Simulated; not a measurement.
# Hg4SmEr3, PBE: a self-consistent calculation at fixed positions

Program: an electronic-structure code (development build), plane waves with its own PAW datasets. The cell is a crystal's, with a point defect. It was generated, and needn't be a real material.

## Input

Lengths are in Å, energies in eV and positions fractional. Keys for the starting density, mixing and convergence are left out.

```yaml
crystal:
  lattice:
    - [7.454584, 0.014972, -0.024826]
    - [0.014972, 7.436027, -0.001109]
    - [-0.012413, -0.000555, 3.731122]
  atoms:
    - { symbol: Hg, position: [0.288383, 0.228683, 0.472121] }
    - { symbol: Hg, position: [0.265759, 0.751752, 0.46544] }
    - { symbol: Hg, position: [0.752718, 0.278888, 0.476374] }
    - { symbol: Hg, position: [0.730117, 0.733584, 0.587365] }
    - { symbol: Sm, position: [0.98448, 0.024332, 0.937111] }
    - { symbol: Er, position: [0.011504, 0.524184, 0.053602] }
    - { symbol: Er, position: [0.447024, 0.019086, 0.037795] }
    - { symbol: Er, position: [0.533106, 0.512563, 0.03812] }
kpoints:
  mp_grid: { grid: [3, 3, 5], shift: [0.5, 0.5, 0.0] }
magnetization:
  spin_polarized: true
scf:
  occupations: { method: fermi_dirac }
hamiltonian:
  pseudopotentials: { kind: paw }
  xc: pbe
basis:
  ecutwfc: 420
```

## Result

- Free energy: -99763.0141 eV per cell, -12470.3768 eV per atom (its zero depends on the PAW datasets)
- Energy extrapolated to zero smearing: -99762.6548 eV per cell
- Valence electrons: 162
- k-points at the start of the run: 23
- Spin: collinear
- Total spin moment of the cell: about 8.4 μB

Electrons near each atom are the smooth valence density's integral over a sphere (radii in Å: Hg 1.40, Sm 1.40, Er 1.40). The spheres may overlap, only waves up to 11 Å⁻¹ are summed, and the values aren't ionic charges. The spin moments are the program's own, from other spheres that don't overlap.

| Atom | Electrons | Spin moment, μB |
|---|---|---|
| Hg 1 | 18.79 | 0.00 |
| Hg 2 | 18.70 | 0.00 |
| Hg 3 | 18.70 | 0.01 |
| Hg 4 | 18.71 | 0.00 |
| Sm 5 | 13.75 | 5.69 |
| Er 6 | 19.89 | 2.44 |
| Er 7 | 20.08 | -2.47 |
| Er 8 | 19.99 | 2.48 |

Long-wave Fourier components of the smooth valence density, as its integral over the cell times exp(-iG·r), in electrons:

| h k l | d, Å | Re | Im |
|---|---|---|---|
| 1 0 0 | 7.454 | -12.8 | -2.03 |
| 0 1 0 | 7.436 | -8.58 | 0.44 |
| 1 1 0 | 5.275 | -5.80 | -13.1 |
| 1 -1 0 | 5.254 | -5.50 | -16.1 |
| 0 0 1 | 3.731 | 1.35 | -9.39 |
| 2 0 0 | 3.727 | -1.75 | 9.73 |
| 0 2 0 | 3.718 | 0.98 | -15.9 |
| 1 0 -1 | 3.345 | 11.7 | -6.29 |
| 2 1 0 | 3.337 | 3.88 | 20.3 |
| 0 1 -1 | 3.335 | 3.25 | -6.10 |
| 0 1 1 | 3.334 | -11.3 | 9.95 |
| 1 2 0 | 3.333 | -5.46 | -1.97 |
| 1 0 1 | 3.328 | -11.2 | 4.80 |
| 2 -1 0 | 3.327 | -15.4 | 21.4 |

This state isn't known to be the ground state. An open f shell has many self-consistent states, and a run often ends in a higher one.
